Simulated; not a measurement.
# Zn8Sb8, r2SCAN: a self-consistent calculation at fixed positions

Program: an electronic-structure code (development build), plane waves with its own PAW datasets. The cell is strained, with displaced atoms. It was generated, and needn't be a real material.

## Input

Lengths are in Å, energies in eV and positions fractional. Keys for the starting density, mixing and convergence are left out.

```yaml
crystal:
  lattice:
    - [6.394801, 0.033871, 0.139834]
    - [0.042167, 7.814392, -0.197816]
    - [0.182495, -0.207373, 8.235008]
  atoms:
    - { symbol: Zn, position: [0.449549, 0.150648, 0.854952] }
    - { symbol: Zn, position: [0.05586, 0.874251, 0.362275] }
    - { symbol: Zn, position: [0.939039, 0.411223, 0.114683] }
    - { symbol: Zn, position: [0.607674, 0.63169, 0.633158] }
    - { symbol: Zn, position: [0.555431, 0.883228, 0.126025] }
    - { symbol: Zn, position: [0.991175, 0.152445, 0.628347] }
    - { symbol: Zn, position: [0.061388, 0.618323, 0.881739] }
    - { symbol: Zn, position: [0.471418, 0.337746, 0.383811] }
    - { symbol: Sb, position: [0.123894, 0.071029, 0.111884] }
    - { symbol: Sb, position: [0.34262, 0.891247, 0.641995] }
    - { symbol: Sb, position: [0.671354, 0.390955, 0.892666] }
    - { symbol: Sb, position: [0.898608, 0.58629, 0.402093] }
    - { symbol: Sb, position: [0.882852, 0.888735, 0.872826] }
    - { symbol: Sb, position: [0.679503, 0.05744, 0.369657] }
    - { symbol: Sb, position: [0.381744, 0.560566, 0.122635] }
    - { symbol: Sb, position: [0.116419, 0.432983, 0.603372] }
kpoints:
  mp_grid: { grid: [3, 3, 3], shift: [0.0, 0.0, 0.0] }
magnetization:
  spin_polarized: false
scf:
  occupations: { method: fermi_dirac, width: 0.0329 }
  lower_state_search: "off"
hamiltonian:
  pseudopotentials: { kind: paw }
  xc: r2scan
basis:
  ecutwfc: 500
```

## Result

- Free energy: -78596.0986 eV per cell, -4912.2562 eV per atom (its zero depends on the PAW datasets)
- Energy extrapolated to zero smearing: -78596.0978 eV per cell
- Valence electrons: 216
- k-points at the start of the run: 14
- Spin: not polarised

Electrons near each atom are the smooth valence density's integral over a sphere (radii in Å: Zn 1.40, Sb 1.40). The spheres may overlap, only waves up to 11 Å⁻¹ are summed, and the values aren't ionic charges.

| Atom | Electrons |
|---|---|
| Zn 1 | 11.20 |
| Zn 2 | 11.22 |
| Zn 3 | 11.21 |
| Zn 4 | 11.10 |
| Zn 5 | 11.14 |
| Zn 6 | 11.17 |
| Zn 7 | 11.32 |
| Zn 8 | 11.04 |
| Sb 9 | 13.09 |
| Sb 10 | 13.05 |
| Sb 11 | 13.25 |
| Sb 12 | 13.33 |
| Sb 13 | 13.15 |
| Sb 14 | 13.17 |
| Sb 15 | 13.06 |
| Sb 16 | 13.34 |

Long-wave Fourier components of the smooth valence density, as its integral over the cell times exp(-iG·r), in electrons:

| h k l | d, Å | Re | Im |
|---|---|---|---|
| 0 0 1 | 8.221 | 1.04 | 2.47 |
| 0 1 0 | 7.806 | -3.21 | 2.18 |
| 1 0 0 | 6.390 | 12.1 | 4.22 |
| 0 1 -1 | 5.810 | 0.09 | 1.97 |
| 0 1 1 | 5.522 | -0.37 | -4.16 |
| 1 0 1 | 5.157 | -2.20 | 2.69 |
| 1 1 0 | 4.975 | -3.35 | 1.66 |
| 1 0 -1 | 4.940 | -6.71 | -1.51 |
| 1 -1 0 | 4.915 | -4.28 | -9.05 |
| 1 -1 1 | 4.347 | 6.19 | -4.92 |
| 1 1 1 | 4.260 | 13.8 | -3.16 |
| 1 1 -1 | 4.252 | -3.09 | 4.37 |
| 0 0 2 | 4.111 | 5.57 | -0.51 |
| 1 -1 -1 | 4.101 | -5.45 | -1.44 |

This state isn't known to be the ground state.
